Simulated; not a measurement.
# Cu2S2Fe2O2, r2SCAN +U: a self-consistent calculation at fixed positions

Program: an electronic-structure code (development build), plane waves with its own PAW datasets. The cell is strained, with displaced atoms. It was generated, and needn't be a real material.

## Input

Lengths are in Å, energies in eV and positions fractional. Keys for the starting density, mixing and convergence are left out.

```yaml
crystal:
  lattice:
    - [3.877994, 0.001789, 0.000942]
    - [0.001789, 3.882923, -0.004855]
    - [0.00213, -0.010982, 8.777297]
  atoms:
    - { symbol: Cu, position: [0.755928, 0.252271, 0.495627] }
    - { symbol: Cu, position: [0.259394, 0.732329, 0.503534] }
    - { symbol: S, position: [0.257725, 0.250439, 0.342683] }
    - { symbol: S, position: [0.749056, 0.750527, 0.652821] }
    - { symbol: Fe, position: [0.260734, 0.744267, 0.001692] }
    - { symbol: Fe, position: [0.741978, 0.236432, 0.996811] }
    - { symbol: O, position: [0.255883, 0.241658, 0.923929] }
    - { symbol: O, position: [0.749424, 0.743659, 0.077726] }
kpoints:
  mp_grid: { grid: [5, 5, 2], shift: [0.0, 0.5, 0.5] }
magnetization:
  spin_polarized: true
scf:
  occupations: { method: fermi_dirac, width: 0.0503 }
hamiltonian:
  pseudopotentials: { kind: paw }
  xc: r2scan
  hubbard:
    projectors: all-electron-ortho-atomic
    sites:
      - { species: Cu, l: d, u_eff: 1.46 }
      - { species: Fe, l: d, u_eff: 5.19 }
basis:
  ecutwfc: 500
```

## Result

- Free energy: -25179.2772 eV per cell, -3147.4097 eV per atom (its zero depends on the PAW datasets)
- Energy extrapolated to zero smearing: -25179.2539 eV per cell
- Valence electrons: 94
- k-points at the start of the run: 25
- Spin: collinear
- Total spin moment of the cell: about 0.1 μB

Electrons near each atom are the smooth valence density's integral over a sphere (radii in Å: Cu 1.40, S 1.32, Fe 1.40, O 0.95). The spheres may overlap, only waves up to 11 Å⁻¹ are summed, and the values aren't ionic charges. The spin moments are the program's own, from other spheres that don't overlap.

| Atom | Electrons | Spin moment, μB |
|---|---|---|
| Cu 1 | 18.63 | 0.02 |
| Cu 2 | 18.63 | 0.02 |
| S 3 | 5.26 | 0.02 |
| S 4 | 5.28 | 0.02 |
| Fe 5 | 15.42 | -3.42 |
| Fe 6 | 15.43 | 3.41 |
| O 7 | 5.73 | 0.00 |
| O 8 | 5.72 | 0.00 |

Long-wave Fourier components of the smooth valence density, as its integral over the cell times exp(-iG·r), in electrons:

| h k l | d, Å | Re | Im |
|---|---|---|---|
| 0 0 1 | 8.777 | -2.02 | -0.10 |
| 0 0 2 | 4.389 | 62.3 | 0.27 |
| 0 1 0 | 3.883 | -1.31 | -0.05 |
| 1 0 0 | 3.878 | -2.27 | 0.04 |
| 0 1 -1 | 3.554 | 3.78 | -0.19 |
| 1 0 1 | 3.548 | -1.54 | -0.10 |
| 0 1 1 | 3.548 | 1.46 | 0.26 |
| 1 0 -1 | 3.547 | -0.85 | -0.11 |
| 0 0 3 | 2.926 | -0.73 | 0.27 |
| 0 1 -2 | 2.912 | -15.2 | -0.42 |
| 1 0 2 | 2.907 | 8.08 | -0.09 |
| 1 0 -2 | 2.905 | -11.4 | 0.22 |
| 0 1 2 | 2.905 | 12.7 | 0.44 |
| 1 1 0 | 2.745 | 36.4 | 0.98 |

This state isn't known to be the ground state.
